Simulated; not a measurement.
# BaTiO3, PBE: a self-consistent calculation at fixed positions

Program: an electronic-structure code (development build), plane waves with its own PAW datasets. The cell matches entry 9016638 of the Crystallography Open Database, at 1.009 times its volume per atom.

## Input

Lengths are in Å, energies in eV and positions fractional. Keys for the starting density, mixing and convergence are left out.

```yaml
crystal:
  lattice:
    - [-3.99967651, 0.0, 0.0]
    - [0.0, -2.84628632, 2.85380941]
    - [0.0, 2.84628632, 2.85380941]
  atoms:
    - { symbol: Ba, position: [0.0, 0.0, 0.0] }
    - { symbol: Ti, position: [0.5, 0.5169, 0.5169] }
    - { symbol: O, position: [0.0, 0.401, 0.401] }
    - { symbol: O, position: [0.5, 0.9926, 0.5046] }
    - { symbol: O, position: [0.5, 0.5046, 0.9926] }
kpoints:
  mp_grid: { grid: [5, 5, 5], shift: [0.0, 0.5, 0.5] }
magnetization:
  spin_polarized: false
scf:
  occupations: { method: fermi_dirac }
  lower_state_search: "off"
hamiltonian:
  pseudopotentials: { kind: paw }
  xc: pbe
basis:
  ecutwfc: 420
```

## Result

- Free energy: -10158.6145 eV per cell, -2031.7229 eV per atom (its zero depends on the PAW datasets)
- Energy extrapolated to zero smearing: -10158.6145 eV per cell
- Valence electrons: 40
- k-points at the start of the run: 27
- Spin: not polarised

Electrons near each atom are the smooth valence density's integral over a sphere (radii in Å: Ba 1.40, Ti 1.40, O 0.95). The spheres may overlap, only waves up to 11 Å⁻¹ are summed, and the values aren't ionic charges.

| Atom | Electrons |
|---|---|
| Ba 1 | 7.53 |
| Ti 2 | 11.52 |
| O 3 | 5.68 |
| O 4 | 5.69 |
| O 5 | 5.69 |

Long-wave Fourier components of the smooth valence density, as its integral over the cell times exp(-iG·r), in electrons:

| h k l | d, Å | Re | Im |
|---|---|---|---|
| 0 0 1 | 4.031 | -7.48 | -1.70 |
| 0 1 0 | 4.031 | -7.48 | -1.70 |
| 1 0 0 | 4.000 | -8.49 | 0.00 |
| 0 1 1 | 2.854 | 2.52 | 2.54 |
| 0 1 -1 | 2.846 | 5.64 | 0.00 |
| 1 0 1 | 2.839 | 6.37 | -3.62 |
| 1 0 -1 | 2.839 | 6.37 | 3.62 |
| 1 1 0 | 2.839 | 6.37 | -3.62 |
| 1 -1 0 | 2.839 | 6.37 | 3.62 |
| 1 1 1 | 2.323 | 4.74 | 4.86 |
| 1 -1 -1 | 2.323 | 4.74 | -4.86 |
| 1 1 -1 | 2.319 | 7.03 | 0.00 |
| 1 -1 1 | 2.319 | 7.03 | 0.00 |
| 0 0 2 | 2.015 | 12.8 | 2.04 |

This state isn't known to be the ground state.
